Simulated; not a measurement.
# Rh, a composed functional: a self-consistent calculation at fixed positions

Program: an electronic-structure code (development build), plane waves with its own PAW datasets. The system is an isolated atom, molecule or cluster in a periodic box.

## Input

Lengths are in Å, energies in eV and positions fractional. Keys for the starting density, mixing and convergence are left out.

```yaml
crystal:
  lattice:
    - [11.790592, 0.0, 0.0]
    - [0.0, 11.259103, 0.0]
    - [0.0, 0.0, 11.53529]
  atoms:
    - { symbol: Rh, position: [0.5, 0.5, 0.5], spin: 3.0 }
kpoints:
  mp_grid: { grid: [1, 1, 1], shift: [0.0, 0.0, 0.0] }
magnetization:
  spin_polarized: true
scf:
  occupations: { method: gaussian, width: 0.0254 }
hamiltonian:
  pseudopotentials: { kind: paw }
  xc:
    exchange: { pbe: { weight: 1.0, kappa: 0.715, mu: 0.1494 } }
    correlation: pbesol
basis:
  ecutwfc: 420
```

## Result

- Free energy: -6351.5400 eV per cell, -6351.5400 eV per atom (its zero depends on the PAW datasets)
- Energy extrapolated to zero smearing: -6351.5400 eV per cell
- Valence electrons: 17
- k-points at the start of the run: 1
- Spin: collinear
- Total spin moment of the cell: about 3.0 μB

Electrons near each atom are the smooth valence density's integral over a sphere (radii in Å: Rh 1.40). The spheres may overlap, only waves up to 11 Å⁻¹ are summed, and the values aren't ionic charges. The spin moments are the program's own, from other spheres that don't overlap.

| Atom | Electrons | Spin moment, μB |
|---|---|---|
| Rh 1 | 15.57 | 3.00 |

Long-wave Fourier components of the smooth valence density, as its integral over the cell times exp(-iG·r), in electrons:

| h k l | d, Å | Re | Im |
|---|---|---|---|
| 1 0 0 | 11.791 | -16.4 | 0.00 |
| 0 0 1 | 11.535 | -16.4 | 0.00 |
| 0 1 0 | 11.259 | -16.3 | 0.00 |
| 1 0 1 | 8.245 | 15.8 | 0.00 |
| 1 0 -1 | 8.245 | 15.8 | 0.00 |
| 1 1 0 | 8.143 | 15.8 | 0.00 |
| 1 -1 0 | 8.143 | 15.8 | 0.00 |
| 0 1 1 | 8.057 | 15.8 | 0.00 |
| 0 1 -1 | 8.057 | 15.8 | 0.00 |
| 1 1 1 | 6.652 | -15.2 | 0.00 |
| 1 1 -1 | 6.652 | -15.2 | 0.00 |
| 1 -1 1 | 6.652 | -15.2 | 0.00 |
| 1 -1 -1 | 6.652 | -15.2 | 0.00 |
| 2 0 0 | 5.895 | 14.8 | 0.00 |

This state isn't known to be the ground state.
